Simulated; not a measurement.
# Nd2P2, PBE +U: a self-consistent calculation at fixed positions

Program: an electronic-structure code (development build), plane waves with its own PAW datasets. The cell is a known structure type with other elements put in, at an estimated volume. It was generated, and needn't be a real material.

## Input

Lengths are in Å, energies in eV and positions fractional. Keys for the starting density, mixing and convergence are left out.

```yaml
crystal:
  lattice:
    - [2.874385, 2.874385, 5.74877]
    - [-2.874385, 2.874385, 0.0]
    - [2.874385, 2.874385, 0.0]
  atoms:
    - { symbol: Nd, position: [0.0, 0.0, 0.0], spin: 3.0 }
    - { symbol: Nd, position: [0.5, 0.5, 0.0], spin: 3.0 }
    - { symbol: P, position: [0.0, 0.5, 0.5] }
    - { symbol: P, position: [0.5, 0.0, 0.5] }
kpoints:
  mp_grid: { grid: [3, 5, 5], shift: [0.0, 0.5, 0.0] }
magnetization:
  spin_polarized: true
  magnetic_field: 4.56
scf:
  occupations: { method: fermi_dirac, width: 0.0843 }
hamiltonian:
  pseudopotentials: { kind: paw }
  xc: pbe
  hubbard:
    projectors: all-electron-ortho-atomic
    sites: [{ species: Nd, l: f, u: 4.94, j: 0.49 }]
basis:
  ecutwfc: 420
```

## Result

- Free energy: -16179.5518 eV per cell, -4044.8879 eV per atom (its zero depends on the PAW datasets)
- Energy extrapolated to zero smearing: -16179.5461 eV per cell
- Valence electrons: 38
- k-points at the start of the run: 38 (the crystal's symmetry wasn't imposed)
- Spin: collinear
- Total spin moment of the cell: about 6.0 μB

Electrons near each atom are the smooth valence density's integral over a sphere (radii in Å: Nd 1.40, P 1.39). The spheres may overlap, only waves up to 11 Å⁻¹ are summed, and the values aren't ionic charges. The spin moments are the program's own, from other spheres that don't overlap.

| Atom | Electrons | Spin moment, μB |
|---|---|---|
| Nd 1 | 11.51 | 2.97 |
| Nd 2 | 11.51 | 2.97 |
| P 3 | 4.64 | -0.06 |
| P 4 | 4.64 | -0.06 |

Long-wave Fourier components of the smooth valence density, as its integral over the cell times exp(-iG·r), in electrons:

| h k l | d, Å | Re | Im |
|---|---|---|---|
| 0 0 1 | 3.319 | 10.1 | 0.00 |
| 1 1 0 | 3.319 | 10.1 | 0.00 |
| 1 -1 0 | 3.319 | 10.1 | 0.00 |
| 2 0 1 | 3.319 | 10.1 | 0.00 |
| 1 1 1 | 2.874 | 15.6 | 0.00 |
| 1 -1 1 | 2.874 | 15.6 | 0.00 |
| 2 0 0 | 2.874 | 15.6 | 0.00 |
| 0 2 0 | 2.033 | 7.19 | 0.00 |
| 1 1 -1 | 2.033 | 7.18 | 0.00 |
| 1 -1 -1 | 2.033 | 7.18 | 0.00 |
| 2 0 2 | 2.033 | 7.16 | 0.00 |
| 3 1 1 | 2.033 | 7.18 | 0.00 |
| 3 -1 1 | 2.033 | 7.18 | 0.00 |
| 0 2 1 | 1.733 | 4.18 | 0.00 |

This state isn't known to be the ground state. An open f shell has many self-consistent states, and a run often ends in a higher one.
